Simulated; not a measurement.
# Cu4RuSi2S7, PBE: a self-consistent calculation at fixed positions

Program: an electronic-structure code (development build), plane waves with its own PAW datasets. The cell is a known structure type with other elements put in, then strained and with its atoms displaced. It was generated, and needn't be a real material.

## Input

Lengths are in Å, energies in eV and positions fractional. Keys for the starting density, mixing and convergence are left out.

```yaml
crystal:
  lattice:
    - [0.004307, 5.202125, 0.066119]
    - [5.58813, -2.596381, 0.142099]
    - [0.953398, -0.099434, -8.276829]
  atoms:
    - { symbol: Cu, position: [0.692203, 0.381671, 0.861493] }
    - { symbol: Cu, position: [0.274593, 0.574416, 0.125366] }
    - { symbol: Ru, position: [0.003933, 0.005047, 0.996663] }
    - { symbol: Cu, position: [0.170409, 0.290085, 0.564084] }
    - { symbol: Cu, position: [0.896367, 0.725511, 0.429478] }
    - { symbol: Si, position: [0.418814, 0.843555, 0.719134] }
    - { symbol: Si, position: [0.568286, 0.141717, 0.286722] }
    - { symbol: S, position: [0.055081, 0.569475, 0.640915] }
    - { symbol: S, position: [0.482884, 0.417924, 0.346228] }
    - { symbol: S, position: [0.326155, 0.105924, 0.796172] }
    - { symbol: S, position: [0.191996, 0.870312, 0.216785] }
    - { symbol: S, position: [0.5988, 0.716678, 0.915286] }
    - { symbol: S, position: [0.879809, 0.27101, 0.087354] }
    - { symbol: S, position: [0.715169, 0.992965, 0.499653] }
kpoints:
  mp_grid: { grid: [4, 3, 2], shift: [0.0, 0.5, 0.0] }
magnetization:
  spin_polarized: false
scf:
  occupations: { method: fermi_dirac }
  lower_state_search: "off"
hamiltonian:
  pseudopotentials: { kind: paw }
  xc: pbe
total_charge: -2
basis:
  ecutwfc: 420
```

## Result

- Free energy: -39948.8003 eV per cell, -2853.4857 eV per atom (its zero depends on the PAW datasets)
- Energy extrapolated to zero smearing: -39948.7180 eV per cell
- Valence electrons: 144
- k-points at the start of the run: 14
- Spin: not polarised

Electrons near each atom are the smooth valence density's integral over a sphere (radii in Å: Cu 1.40, Ru 1.40, Si 1.40, S 1.32). The spheres may overlap, only waves up to 11 Å⁻¹ are summed, and the values aren't ionic charges.

| Atom | Electrons |
|---|---|
| Cu 1 | 18.95 |
| Cu 2 | 18.95 |
| Ru 3 | 15.70 |
| Cu 4 | 18.78 |
| Cu 5 | 18.90 |
| Si 6 | 4.31 |
| Si 7 | 4.28 |
| S 8 | 5.74 |
| S 9 | 5.70 |
| S 10 | 6.01 |
| S 11 | 5.82 |
| S 12 | 5.75 |
| S 13 | 5.86 |
| S 14 | 5.62 |

Long-wave Fourier components of the smooth valence density, as its integral over the cell times exp(-iG·r), in electrons:

| h k l | d, Å | Re | Im |
|---|---|---|---|
| 0 0 1 | 8.301 | 4.95 | 0.23 |
| 0 1 0 | 5.574 | -16.8 | -3.56 |
| 0 1 1 | 4.817 | 22.8 | -1.65 |
| 1 0 0 | 4.721 | 19.7 | -6.14 |
| 1 -1 0 | 4.706 | 15.4 | -3.19 |
| 0 1 -1 | 4.458 | -21.6 | -3.61 |
| 1 -1 -1 | 4.199 | -21.2 | 3.97 |
| 0 0 2 | 4.150 | 25.9 | 1.64 |
| 1 0 1 | 4.126 | -22.2 | -2.76 |
| 1 0 -1 | 4.081 | -0.61 | 7.18 |
| 1 -1 1 | 3.996 | -2.24 | 3.78 |
| 0 1 2 | 3.470 | 2.14 | 5.26 |
| 1 -1 -2 | 3.205 | -22.1 | 3.84 |
| 0 1 -2 | 3.203 | 12.0 | -3.82 |

This state isn't known to be the ground state.
